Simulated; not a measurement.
# Zn8I16, PBE: a self-consistent calculation at fixed positions

Program: an electronic-structure code (development build), plane waves with its own PAW datasets. The cell is disordered. It was generated, and needn't be a real material.

## Input

Lengths are in Å, energies in eV and positions fractional. Keys for the starting density, mixing and convergence are left out.

```yaml
crystal:
  lattice:
    - [10.339357, 0.924941, 1.413339]
    - [-2.075898, 7.903265, 0.081845]
    - [1.488585, -0.319143, 10.425625]
  atoms:
    - { symbol: Zn, position: [0.748499, 0.79074, 0.557355] }
    - { symbol: Zn, position: [0.308843, 0.624767, 0.240283] }
    - { symbol: Zn, position: [0.881307, 0.415779, 0.00272] }
    - { symbol: Zn, position: [0.540608, 0.891987, 0.813665] }
    - { symbol: Zn, position: [0.651893, 0.117929, 0.422481] }
    - { symbol: Zn, position: [0.602889, 0.193082, 0.001684] }
    - { symbol: Zn, position: [0.490065, 0.551101, 0.958482] }
    - { symbol: Zn, position: [0.051087, 0.702358, 0.164906] }
    - { symbol: I, position: [0.612854, 0.839486, 0.139497] }
    - { symbol: I, position: [0.805191, 0.395662, 0.592134] }
    - { symbol: I, position: [0.204632, 0.549285, 0.880626] }
    - { symbol: I, position: [0.120534, 0.938296, 0.883869] }
    - { symbol: I, position: [0.444683, 0.289375, 0.305164] }
    - { symbol: I, position: [0.901337, 0.086291, 0.158309] }
    - { symbol: I, position: [0.054817, 0.717823, 0.475806] }
    - { symbol: I, position: [0.898031, 0.123924, 0.772904] }
    - { symbol: I, position: [0.843005, 0.705072, 0.817266] }
    - { symbol: I, position: [0.237638, 0.204662, 0.103482] }
    - { symbol: I, position: [0.267747, 0.033878, 0.559614] }
    - { symbol: I, position: [0.421329, 0.228358, 0.781706] }
    - { symbol: I, position: [0.472668, 0.743673, 0.46349] }
    - { symbol: I, position: [0.73554, 0.549225, 0.298729] }
    - { symbol: I, position: [0.212162, 0.430393, 0.564238] }
    - { symbol: I, position: [0.016856, 0.123736, 0.436561] }
kpoints:
  mp_grid: { grid: [2, 3, 2], shift: [0.0, 0.0, 0.5] }
magnetization:
  spin_polarized: false
scf:
  occupations: { method: fermi_dirac, width: 0.0516 }
  lower_state_search: "off"
hamiltonian:
  pseudopotentials: { kind: paw }
  xc: pbe
basis:
  ecutwfc: 420
```

## Result

- Free energy: -146750.2918 eV per cell, -6114.5955 eV per atom (its zero depends on the PAW datasets)
- Energy extrapolated to zero smearing: -146750.1774 eV per cell
- Valence electrons: 368
- k-points at the start of the run: 6
- Spin: not polarised

Electrons near each atom are the smooth valence density's integral over a sphere (radii in Å: Zn 1.40, I 1.40). The spheres may overlap, only waves up to 11 Å⁻¹ are summed, and the values aren't ionic charges.

| Atom | Electrons |
|---|---|
| Zn 1 | 10.74 |
| Zn 2 | 10.76 |
| Zn 3 | 10.70 |
| Zn 4 | 10.79 |
| Zn 5 | 10.69 |
| Zn 6 | 10.74 |
| Zn 7 | 10.74 |
| Zn 8 | 10.72 |
| I 9 | 14.99 |
| I 10 | 14.95 |
| I 11 | 14.98 |
| I 12 | 14.96 |
| I 13 | 14.98 |
| I 14 | 14.97 |
| I 15 | 14.98 |
| I 16 | 14.96 |
| I 17 | 14.98 |
| I 18 | 14.97 |
| I 19 | 14.95 |
| I 20 | 14.96 |
| I 21 | 14.98 |
| I 22 | 14.99 |
| I 23 | 14.97 |
| I 24 | 14.96 |

Long-wave Fourier components of the smooth valence density, as the integral over the cell of the density times exp(-iG·r), in electrons:

| h k l | d, Å | Re | Im |
|---|---|---|---|
| 0 0 1 | 10.143 | -8.01 | 1.24 |
| 1 0 0 | 9.965 | 8.80 | 0.29 |
| 1 0 1 | 8.292 | 0.68 | 15.8 |
| 0 1 0 | 8.061 | 4.13 | -4.15 |
| 1 -1 0 | 6.804 | 19.1 | 1.45 |
| 0 1 -1 | 6.346 | -2.85 | -13.9 |
| 1 0 -1 | 6.320 | -9.68 | -11.8 |
| 0 1 1 | 6.276 | 1.99 | 3.52 |
| 1 -1 1 | 6.227 | 12.7 | -3.27 |
| 1 1 0 | 5.840 | -5.28 | 8.95 |
| 1 1 1 | 5.417 | 5.07 | 2.74 |
| 1 -1 -1 | 5.209 | -4.25 | 9.67 |
| 1 0 2 | 5.100 | 14.7 | -30.4 |
| 0 0 2 | 5.072 | 21.9 | 15.9 |

This state isn't known to be the ground state.
